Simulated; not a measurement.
# Bi4CaYPd2, PBE: a self-consistent calculation at fixed positions

Program: an electronic-structure code (development build), plane waves with its own PAW datasets. The cell is a crystal's, with a point defect. It was generated, and needn't be a real material.

## Input

Lengths are in Å, energies in eV and positions fractional. Keys for the starting density, mixing and convergence are left out.

```yaml
crystal:
  lattice:
    - [4.467102, 0.040107, -0.04708]
    - [0.040107, 4.410509, 0.030667]
    - [-0.101187, 0.065912, 9.497405]
  atoms:
    - { symbol: Bi, position: [0.245146, 0.282774, 0.790471] }
    - { symbol: Bi, position: [0.696974, 0.719839, 0.210956] }
    - { symbol: Ca, position: [0.727054, 0.736981, 0.768866] }
    - { symbol: "Y", position: [0.239849, 0.177429, 0.217873] }
    - { symbol: Bi, position: [0.698214, 0.195652, 0.492696] }
    - { symbol: Bi, position: [0.208081, 0.806494, 0.476499] }
    - { symbol: Pd, position: [0.739177, 0.260946, 0.993659] }
    - { symbol: Pd, position: [0.296475, 0.732663, 0.022446] }
kpoints:
  mp_grid: { grid: [4, 4, 2], shift: [0.0, 0.5, 0.5] }
magnetization:
  spin_polarized: false
scf:
  occupations: { method: fermi_dirac }
  lower_state_search: "off"
hamiltonian:
  pseudopotentials: { kind: paw }
  xc: pbe
basis:
  ecutwfc: 420
```

## Result

- Free energy: -69199.4878 eV per cell, -8649.9360 eV per atom (its zero depends on the PAW datasets)
- Energy extrapolated to zero smearing: -69199.4058 eV per cell
- Valence electrons: 117
- k-points at the start of the run: 16
- Spin: not polarised

Electrons near each atom are the smooth valence density's integral over a sphere (radii in Å: Bi 1.40, Ca 1.40, Y 1.40, Pd 1.40). The spheres may overlap, only waves up to 11 Å⁻¹ are summed, and the values aren't ionic charges.

| Atom | Electrons |
|---|---|
| Bi 1 | 12.94 |
| Bi 2 | 13.09 |
| Ca 3 | 8.56 |
| Y 4 | 9.06 |
| Bi 5 | 13.00 |
| Bi 6 | 13.03 |
| Pd 7 | 17.25 |
| Pd 8 | 17.39 |

Long-wave Fourier components of the smooth valence density, as its integral over the cell times exp(-iG·r), in electrons:

| h k l | d, Å | Re | Im |
|---|---|---|---|
| 0 0 1 | 9.495 | 16.6 | -5.06 |
| 0 0 2 | 4.747 | 17.0 | 0.22 |
| 1 0 0 | 4.466 | -9.71 | -0.47 |
| 0 1 0 | 4.410 | 3.24 | 0.49 |
| 1 0 -1 | 4.075 | -7.36 | -2.46 |
| 0 1 1 | 4.021 | 0.17 | -4.83 |
| 1 0 1 | 4.008 | -2.89 | 2.41 |
| 0 1 -1 | 3.978 | -19.7 | 3.68 |
| 1 0 -2 | 3.288 | -3.81 | -1.45 |
| 0 1 2 | 3.254 | 12.1 | -1.78 |
| 1 0 2 | 3.219 | -0.48 | 3.33 |
| 0 1 -2 | 3.208 | -2.76 | -2.27 |
| 1 1 0 | 3.167 | 13.1 | -4.63 |
| 0 0 3 | 3.165 | -9.30 | -9.07 |

This state isn't known to be the ground state.
